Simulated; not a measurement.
# Au6Sn8Li2, r2SCAN: a self-consistent calculation at fixed positions

Program: an electronic-structure code (development build), plane waves with its own PAW datasets. The cell is strained, with displaced atoms. It was generated, and needn't be a real material.

## Input

Lengths are in Å, energies in eV and positions fractional. Keys for the starting density, mixing and convergence are left out.

```yaml
crystal:
  lattice:
    - [4.589729, 0.025501, -0.040954]
    - [-2.27278, 3.91728, 0.055412]
    - [-0.187794, 0.184973, 20.531016]
  atoms:
    - { symbol: Au, position: [0.316952, 0.671905, 0.342103] }
    - { symbol: Au, position: [0.656863, 0.319268, 0.846359] }
    - { symbol: Sn, position: [0.958046, 0.961277, 0.026815] }
    - { symbol: Sn, position: [0.994943, 0.97389, 0.524742] }
    - { symbol: Au, position: [0.012972, 0.032385, 0.167333] }
    - { symbol: Au, position: [0.986141, 0.017533, 0.666888] }
    - { symbol: Au, position: [0.313112, 0.684777, 0.4821] }
    - { symbol: Au, position: [0.640629, 0.305787, 0.986907] }
    - { symbol: Sn, position: [0.649571, 0.325836, 0.409094] }
    - { symbol: Sn, position: [0.331585, 0.663616, 0.911531] }
    - { symbol: Sn, position: [0.008754, 0.973495, 0.296336] }
    - { symbol: Sn, position: [0.006249, 0.009337, 0.796681] }
    - { symbol: Sn, position: [0.668643, 0.308673, 0.122277] }
    - { symbol: Sn, position: [0.335388, 0.694821, 0.627099] }
    - { symbol: Li, position: [0.339386, 0.655219, 0.208945] }
    - { symbol: Li, position: [0.657957, 0.327725, 0.707106] }
kpoints:
  mp_grid: { grid: [5, 5, 1], shift: [0.5, 0.5, 0.5] }
magnetization:
  spin_polarized: false
scf:
  occupations: { method: fermi_dirac, width: 0.0132 }
  lower_state_search: "off"
hamiltonian:
  pseudopotentials: { kind: paw }
  xc: r2scan
basis:
  ecutwfc: 500
```

## Result

- Free energy: -127703.6652 eV per cell, -7981.4791 eV per atom (its zero depends on the PAW datasets)
- Energy extrapolated to zero smearing: -127703.6638 eV per cell
- Valence electrons: 232
- k-points at the start of the run: 13
- Spin: not polarised

Electrons near each atom are the smooth valence density's integral over a sphere (radii in Å: Au 1.40, Sn 1.40, Li 1.40). The spheres may overlap, only waves up to 11 Å⁻¹ are summed, and the values aren't ionic charges.

| Atom | Electrons |
|---|---|
| Au 1 | 17.96 |
| Au 2 | 17.92 |
| Sn 3 | 12.23 |
| Sn 4 | 12.21 |
| Au 5 | 18.02 |
| Au 6 | 18.01 |
| Au 7 | 17.96 |
| Au 8 | 17.98 |
| Sn 9 | 12.12 |
| Sn 10 | 12.11 |
| Sn 11 | 12.28 |
| Sn 12 | 12.21 |
| Sn 13 | 12.26 |
| Sn 14 | 12.22 |
| Li 15 | 2.70 |
| Li 16 | 2.69 |

Long-wave Fourier components of the smooth valence density, as its integral over the cell times exp(-iG·r), in electrons:

| h k l | d, Å | Re | Im |
|---|---|---|---|
| 0 0 1 | 20.526 | 0.80 | -0.95 |
| 0 0 2 | 10.263 | 13.1 | 10.1 |
| 0 0 3 | 6.842 | 1.87 | -1.00 |
| 0 0 4 | 5.131 | -16.5 | 4.71 |
| 0 0 5 | 4.105 | -2.05 | -3.47 |
| 1 0 0 | 3.983 | 16.6 | -1.74 |
| 1 -1 0 | 3.943 | 10.3 | -1.54 |
| 0 1 0 | 3.929 | 25.0 | -0.47 |
| 1 0 -1 | 3.915 | 3.04 | 37.5 |
| 1 0 1 | 3.905 | -11.6 | 34.4 |
| 1 -1 -1 | 3.890 | 0.63 | -29.8 |
| 0 1 1 | 3.872 | 5.94 | -37.1 |
| 1 -1 1 | 3.855 | 4.96 | -27.4 |
| 0 1 -1 | 3.846 | -5.98 | -39.2 |

This state isn't known to be the ground state.
